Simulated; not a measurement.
# Hg3Y, PBE: a self-consistent calculation at fixed positions

Program: an electronic-structure code (development build), plane waves with its own PAW datasets. The cell is a known structure type with other elements put in, then strained and with its atoms displaced. It was generated, and needn't be a real material.

## Input

Lengths are in Å, energies in eV and positions fractional. Keys for the starting density, mixing and convergence are left out.

```yaml
crystal:
  lattice:
    - [4.647078, -0.010781, 0.00717]
    - [-0.010781, 4.713016, 0.001508]
    - [0.00717, 0.001508, 4.686556]
  atoms:
    - { symbol: Hg, position: [0.979746, 0.519702, 0.510795] }
    - { symbol: Hg, position: [0.512907, 0.980637, 0.49012] }
    - { symbol: Hg, position: [0.476527, 0.515748, 0.004055] }
    - { symbol: "Y", position: [0.001224, 0.992351, 0.990821] }
kpoints:
  mp_grid: { grid: [4, 4, 4], shift: [0.0, 0.0, 0.0] }
magnetization:
  spin_polarized: false
scf:
  occupations: { method: fermi_dirac, width: 0.1049 }
  lower_state_search: "off"
hamiltonian:
  pseudopotentials: { kind: paw }
  xc: pbe
basis:
  ecutwfc: 420
```

## Result

- Free energy: -45290.2510 eV per cell, -11322.5627 eV per atom (its zero depends on the PAW datasets)
- Energy extrapolated to zero smearing: -45290.1848 eV per cell
- Valence electrons: 71
- k-points at the start of the run: 36
- Spin: not polarised

Electrons near each atom are the smooth valence density's integral over a sphere (radii in Å: Hg 1.40, Y 1.40). The spheres may overlap, only waves up to 11 Å⁻¹ are summed, and the values aren't ionic charges.

| Atom | Electrons |
|---|---|
| Hg 1 | 18.57 |
| Hg 2 | 18.57 |
| Hg 3 | 18.57 |
| Y 4 | 8.74 |

Long-wave Fourier components of the smooth valence density, as its integral over the cell times exp(-iG·r), in electrons:

| h k l | d, Å | Re | Im |
|---|---|---|---|
| 0 1 0 | 4.713 | -8.55 | 5.97 |
| 0 0 1 | 4.686 | -8.56 | 0.13 |
| 1 0 0 | 4.647 | -8.51 | 0.92 |
| 0 1 1 | 3.324 | -7.75 | -2.74 |
| 0 1 -1 | 3.322 | -7.75 | -0.60 |
| 1 -1 0 | 3.317 | -7.51 | 2.32 |
| 1 0 1 | 3.305 | -7.66 | -2.41 |
| 1 1 0 | 3.301 | -7.79 | 0.32 |
| 1 0 -1 | 3.295 | -7.46 | -7.23 |
| 1 -1 1 | 2.709 | 38.1 | 2.99 |
| 1 -1 -1 | 2.705 | 37.2 | 3.14 |
| 1 1 1 | 2.702 | 38.5 | 1.13 |
| 1 1 -1 | 2.696 | 38.4 | 1.32 |
| 0 2 0 | 2.357 | 32.3 | -1.59 |

This state isn't known to be the ground state.
